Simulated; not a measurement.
# N2CeW, BLYP: a self-consistent calculation at fixed positions

Program: an electronic-structure code (development build), plane waves with its own PAW datasets. The cell is a known structure type with other elements put in, at an estimated volume. It was generated, and needn't be a real material.

## Input

Lengths are in Å, energies in eV and positions fractional. Keys for the starting density, mixing and convergence are left out.

```yaml
crystal:
  lattice:
    - [1.65719, 2.870336, 0.0]
    - [-1.65719, 2.870336, 0.0]
    - [-1.65719, 0.956776, 5.477906]
  atoms:
    - { symbol: "N", position: [0.2361, 0.5278, 0.7083] }
    - { symbol: "N", position: [0.7639, 0.4722, 0.2917] }
    - { symbol: Ce, position: [0.5, 0.0, 0.5] }
    - { symbol: W, position: [0.0, 0.0, 0.0] }
kpoints:
  mp_grid: { grid: [6, 7, 4], shift: [0.0, 0.5, 0.5] }
magnetization:
  spin_polarized: false
scf:
  occupations: { method: fermi_dirac, width: 0.026 }
  lower_state_search: "off"
hamiltonian:
  pseudopotentials: { kind: paw }
  xc: blyp
basis:
  ecutwfc: 420
```

## Result

- Free energy: -17775.0836 eV per cell, -4443.7709 eV per atom (its zero depends on the PAW datasets)
- Energy extrapolated to zero smearing: -17775.0816 eV per cell
- Valence electrons: 36
- k-points at the start of the run: 84
- Spin: not polarised

Electrons near each atom are the smooth valence density's integral over a sphere (radii in Å: N 1.02, Ce 1.40, W 1.40). The spheres may overlap, only waves up to 11 Å⁻¹ are summed, and the values aren't ionic charges.

| Atom | Electrons |
|---|---|
| N 1 | 4.96 |
| N 2 | 4.96 |
| Ce 3 | 10.04 |
| W 4 | 12.06 |

Long-wave Fourier components of the smooth valence density, as its integral over the cell times exp(-iG·r), in electrons:

| h k l | d, Å | Re | Im |
|---|---|---|---|
| 0 0 1 | 5.478 | 0.12 | 0.00 |
| 0 1 1 | 2.828 | 3.16 | 0.00 |
| 1 0 0 | 2.828 | 3.16 | 0.00 |
| 1 1 0 | 2.828 | 3.17 | 0.00 |
| 0 0 2 | 2.739 | 5.01 | 0.00 |
| 1 0 -1 | 2.710 | 4.05 | 0.00 |
| 0 1 0 | 2.710 | 4.06 | 0.00 |
| 1 1 1 | 2.710 | 4.06 | 0.00 |
| 0 1 2 | 2.353 | 12.9 | 0.00 |
| 1 0 1 | 2.353 | 12.9 | 0.00 |
| 1 1 -1 | 2.353 | 13.0 | 0.00 |
| 0 1 -1 | 2.162 | 4.65 | 0.00 |
| 1 0 -2 | 2.162 | 4.65 | 0.00 |
| 1 1 2 | 2.162 | 4.65 | 0.00 |

This state isn't known to be the ground state.
